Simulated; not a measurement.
# Si2PrAg2, r2SCAN: a self-consistent calculation at fixed positions

Program: an electronic-structure code (development build), plane waves with its own PAW datasets. The cell is a known structure type with other elements put in, at an estimated volume. It was generated, and needn't be a real material.

## Input

Lengths are in Å, energies in eV and positions fractional. Keys for the starting density, mixing and convergence are left out.

```yaml
crystal:
  lattice:
    - [0.0, 4.199172, 0.0]
    - [4.199172, 0.0, 0.0]
    - [2.099586, 2.099586, -5.383683]
  atoms:
    - { symbol: Si, position: [0.378, 0.378, 0.244] }
    - { symbol: Si, position: [0.622, 0.622, 0.756] }
    - { symbol: Pr, position: [0.0, 0.0, 0.0] }
    - { symbol: Ag, position: [0.75, 0.25, 0.5] }
    - { symbol: Ag, position: [0.25, 0.75, 0.5] }
kpoints:
  mp_grid: { grid: [5, 5, 4], shift: [0.5, 0.5, 0.5] }
magnetization:
  spin_polarized: false
scf:
  occupations: { method: fermi_dirac, width: 0.0792 }
  lower_state_search: standard
hamiltonian:
  pseudopotentials: { kind: paw }
  xc: r2scan
basis:
  ecutwfc: 500
```

## Result

- Free energy: -23435.1710 eV per cell, -4687.0342 eV per atom (its zero depends on the PAW datasets)
- Energy extrapolated to zero smearing: -23435.0478 eV per cell
- Valence electrons: 59
- k-points at the start of the run: 30
- Spin: not polarised

Electrons near each atom are the smooth valence density's integral over a sphere (radii in Å: Si 1.40, Pr 1.40, Ag 1.40). The spheres may overlap, only waves up to 11 Å⁻¹ are summed, and the values aren't ionic charges.

| Atom | Electrons |
|---|---|
| Si 1 | 3.48 |
| Si 2 | 3.48 |
| Pr 3 | 10.35 |
| Ag 4 | 18.39 |
| Ag 5 | 18.39 |

Long-wave Fourier components of the smooth valence density, as its integral over the cell times exp(-iG·r), in electrons:

| h k l | d, Å | Re | Im |
|---|---|---|---|
| 0 0 1 | 5.384 | -23.2 | 0.00 |
| 0 1 0 | 3.912 | 4.81 | 0.00 |
| 0 1 1 | 3.912 | 4.81 | 0.00 |
| 1 0 0 | 3.912 | 4.81 | 0.00 |
| 1 0 1 | 3.912 | 4.81 | 0.00 |
| 1 1 1 | 2.969 | -17.6 | 0.00 |
| 1 -1 0 | 2.969 | -17.6 | 0.00 |
| 0 1 2 | 2.728 | 5.83 | 0.00 |
| 0 1 -1 | 2.728 | 5.83 | 0.00 |
| 1 0 2 | 2.728 | 5.83 | 0.00 |
| 1 0 -1 | 2.728 | 5.83 | 0.00 |
| 0 0 2 | 2.692 | 26.2 | 0.00 |
| 1 1 0 | 2.600 | 26.9 | 0.00 |
| 1 1 2 | 2.600 | 26.9 | 0.00 |

This state isn't known to be the ground state.
